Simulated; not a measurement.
# W3La6, PBE: a self-consistent calculation at fixed positions

Program: an electronic-structure code (development build), plane waves with its own PAW datasets. The cell is a known structure type with other elements put in, then strained and with its atoms displaced. It was generated, and needn't be a real material.

## Input

Lengths are in Å, energies in eV and positions fractional. Keys for the starting density, mixing and convergence are left out.

```yaml
crystal:
  lattice:
    - [5.840255, -1.3e-05, -0.002873]
    - [-2.920139, 5.059077, -0.000403]
    - [-0.004003, -0.002959, 8.142826]
  atoms:
    - { symbol: W, position: [0.499725, 0.510647, 0.170561] }
    - { symbol: W, position: [0.995906, 0.500366, 0.827824] }
    - { symbol: W, position: [0.496027, 0.999746, 0.50485] }
    - { symbol: La, position: [0.841658, 0.159098, 0.165394] }
    - { symbol: La, position: [0.675307, 0.826717, 0.825272] }
    - { symbol: La, position: [0.835252, 0.670672, 0.497618] }
    - { symbol: La, position: [0.14752, 0.833123, 0.168457] }
    - { symbol: La, position: [0.326126, 0.162136, 0.83528] }
    - { symbol: La, position: [0.154336, 0.312904, 0.494647] }
kpoints:
  mp_grid: { grid: [4, 4, 3], shift: [0.0, 0.0, 0.0] }
magnetization:
  spin_polarized: false
scf:
  occupations: { method: fermi_dirac }
  lower_state_search: "off"
hamiltonian:
  pseudopotentials: { kind: paw }
  xc: pbe
basis:
  ecutwfc: 420
```

## Result

- Free energy: -68647.3117 eV per cell, -7627.4791 eV per atom (its zero depends on the PAW datasets)
- Energy extrapolated to zero smearing: -68647.0852 eV per cell
- Valence electrons: 108
- k-points at the start of the run: 26
- Spin: not polarised

Electrons near each atom are the smooth valence density's integral over a sphere (radii in Å: W 1.40, La 1.40). The spheres may overlap, only waves up to 11 Å⁻¹ are summed, and the values aren't ionic charges.

| Atom | Electrons |
|---|---|
| W 1 | 12.17 |
| W 2 | 12.16 |
| W 3 | 12.16 |
| La 4 | 8.44 |
| La 5 | 8.44 |
| La 6 | 8.47 |
| La 7 | 8.44 |
| La 8 | 8.43 |
| La 9 | 8.45 |

Long-wave Fourier components of the smooth valence density, as its integral over the cell times exp(-iG·r), in electrons:

| h k l | d, Å | Re | Im |
|---|---|---|---|
| 0 0 1 | 8.143 | -1.00 | 0.14 |
| 0 1 0 | 5.059 | -2.36 | 0.91 |
| 1 -1 0 | 5.058 | -1.03 | -0.35 |
| 1 0 0 | 5.058 | -1.29 | 0.59 |
| 1 0 -1 | 4.299 | 4.19 | -5.56 |
| 0 1 -1 | 4.299 | -7.81 | 0.27 |
| 1 -1 -1 | 4.298 | 3.16 | 7.65 |
| 0 1 1 | 4.296 | -7.25 | 0.53 |
| 1 -1 1 | 4.296 | 5.07 | -7.24 |
| 1 0 1 | 4.294 | 3.46 | 5.65 |
| 0 0 2 | 4.071 | -1.44 | -0.34 |
| 1 0 -2 | 3.174 | -3.97 | -6.49 |
| 0 1 -2 | 3.173 | 7.18 | -0.28 |
| 1 -1 -2 | 3.172 | -4.73 | 4.57 |

This state isn't known to be the ground state.
